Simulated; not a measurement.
# Ti6Hg2, r2SCAN with spin-orbit coupling: a self-consistent calculation at fixed positions

Program: an electronic-structure code (development build), plane waves with its own PAW datasets. The cell matches entry 1523041 of the Crystallography Open Database, at 1.012 times its volume per atom.

## Input

Lengths are in Å, energies in eV and positions fractional. Keys for the starting density, mixing and convergence are left out.

```yaml
crystal:
  lattice:
    - [5.20741, 0.0, 0.0]
    - [0.0, 5.20741, 0.0]
    - [0.0, 0.0, 5.20741]
  atoms:
    - { symbol: Ti, position: [0.25, 0.0, 0.5] }
    - { symbol: Ti, position: [0.5, 0.75, 0.0] }
    - { symbol: Ti, position: [0.75, 0.0, 0.5] }
    - { symbol: Ti, position: [0.5, 0.25, 0.0] }
    - { symbol: Ti, position: [0.0, 0.5, 0.75] }
    - { symbol: Ti, position: [0.0, 0.5, 0.25] }
    - { symbol: Hg, position: [0.0, 0.0, 0.0] }
    - { symbol: Hg, position: [0.5, 0.5, 0.5] }
kpoints:
  mp_grid: { grid: [4, 4, 4], shift: [0.0, 0.0, 0.0] }
magnetization:
  noncollinear: true
  spin_orbit: true
scf:
  occupations: { method: fermi_dirac }
hamiltonian:
  pseudopotentials: { kind: paw_fr }
  xc: r2scan
basis:
  ecutwfc: 500
```

## Result

- Free energy: -42629.1225 eV per cell, -5328.6403 eV per atom (its zero depends on the PAW datasets)
- Energy extrapolated to zero smearing: -42629.0056 eV per cell
- Valence electrons: 112
- k-points at the start of the run: 10
- Spin: spinor wavefunctions, with every site's spin moment under 0.01 μB

Electrons near each atom are the smooth valence density's integral over a sphere (radii in Å: Ti 1.40, Hg 1.40). The spheres may overlap, only waves up to 11 Å⁻¹ are summed, and the values aren't ionic charges.

| Atom | Electrons |
|---|---|
| Ti 1 | 10.86 |
| Ti 2 | 10.86 |
| Ti 3 | 10.86 |
| Ti 4 | 10.86 |
| Ti 5 | 10.86 |
| Ti 6 | 10.86 |
| Hg 7 | 18.95 |
| Hg 8 | 18.95 |

Long-wave Fourier components of the smooth valence density, as its integral over the cell times exp(-iG·r), in electrons:

| h k l | d, Å | Re | Im |
|---|---|---|---|
| 0 1 1 | 3.682 | 12.0 | 0.00 |
| 0 1 -1 | 3.682 | 12.0 | 0.00 |
| 1 0 1 | 3.682 | 12.0 | 0.00 |
| 1 0 -1 | 3.682 | 12.0 | 0.00 |
| 1 1 0 | 3.682 | 12.0 | 0.00 |
| 1 -1 0 | 3.682 | 12.0 | 0.00 |
| 0 0 2 | 2.604 | 35.0 | 0.00 |
| 0 2 0 | 2.604 | 35.0 | 0.00 |
| 2 0 0 | 2.604 | 35.0 | 0.00 |
| 0 1 2 | 2.329 | 22.7 | 0.00 |
| 0 1 -2 | 2.329 | 22.7 | 0.00 |
| 0 2 1 | 2.329 | -22.7 | 0.00 |
| 0 2 -1 | 2.329 | -22.7 | 0.00 |
| 1 0 2 | 2.329 | -22.7 | 0.00 |

This state isn't known to be the ground state.
